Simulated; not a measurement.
# Sr2InTaO6, r2SCAN: a self-consistent calculation at fixed positions

Program: an electronic-structure code (development build), plane waves with its own PAW datasets. The cell matches entry 1544361 of the Crystallography Open Database, at 1.037 times its volume per atom.

## Input

Lengths are in Å, energies in eV and positions fractional. Keys for the starting density, mixing and convergence are left out.

```yaml
crystal:
  lattice:
    - [0.0, 5.848774, 0.0]
    - [5.848774, 0.0, 0.0]
    - [2.924387, 2.924387, -4.146411]
  atoms:
    - { symbol: Sr, position: [0.75, 0.25, 0.5] }
    - { symbol: Sr, position: [0.25, 0.75, 0.5] }
    - { symbol: In, position: [0.0, 0.0, 0.0] }
    - { symbol: Ta, position: [0.5, 0.5, 0.0] }
    - { symbol: O, position: [0.2641, 0.2641, 0.4718] }
    - { symbol: O, position: [0.7359, 0.7359, 0.5282] }
    - { symbol: O, position: [0.28, 0.2229, 0.0] }
    - { symbol: O, position: [0.2229, 0.72, 0.0] }
    - { symbol: O, position: [0.72, 0.7771, 0.0] }
    - { symbol: O, position: [0.7771, 0.28, 0.0] }
kpoints:
  mp_grid: { grid: [4, 4, 4], shift: [0.0, 0.0, 0.5] }
magnetization:
  spin_polarized: false
scf:
  occupations: { method: fermi_dirac }
  lower_state_search: "off"
hamiltonian:
  pseudopotentials: { kind: paw }
  xc: r2scan
basis:
  ecutwfc: 500
```

## Result

- Free energy: -26091.3968 eV per cell, -2609.1397 eV per atom (its zero depends on the PAW datasets)
- Energy extrapolated to zero smearing: -26091.3968 eV per cell
- Valence electrons: 82
- k-points at the start of the run: 12
- Spin: not polarised

Electrons near each atom are the smooth valence density's integral over a sphere (radii in Å: Sr 1.40, In 1.40, Ta 1.40, O 0.95). The spheres may overlap, only waves up to 11 Å⁻¹ are summed, and the values aren't ionic charges.

| Atom | Electrons |
|---|---|
| Sr 1 | 7.95 |
| Sr 2 | 7.95 |
| In 3 | 11.78 |
| Ta 4 | 11.60 |
| O 5 | 5.76 |
| O 6 | 5.76 |
| O 7 | 5.74 |
| O 8 | 5.74 |
| O 9 | 5.74 |
| O 10 | 5.74 |

Long-wave Fourier components of the smooth valence density, as the integral over the cell of the density times exp(-iG·r), in electrons:

| h k l | d, Å | Re | Im |
|---|---|---|---|
| 0 1 0 | 4.780 | -0.50 | 0.00 |
| 0 1 1 | 4.780 | -0.50 | 0.00 |
| 1 0 0 | 4.780 | -0.50 | 0.00 |
| 1 0 1 | 4.780 | -0.50 | 0.00 |
| 0 0 1 | 4.146 | 16.2 | 0.00 |
| 1 1 1 | 4.136 | 15.2 | 0.00 |
| 1 -1 0 | 4.136 | 15.2 | 0.00 |
| 1 1 0 | 2.928 | 13.1 | 0.00 |
| 1 1 2 | 2.928 | 13.1 | 0.00 |
| 1 -1 1 | 2.928 | 13.1 | 0.00 |
| 1 -1 -1 | 2.928 | 13.1 | 0.00 |
| 0 2 1 | 2.924 | 14.7 | 0.00 |
| 2 0 1 | 2.924 | 14.7 | 0.00 |
| 0 1 2 | 2.499 | 3.29 | 0.00 |

This state isn't known to be the ground state.
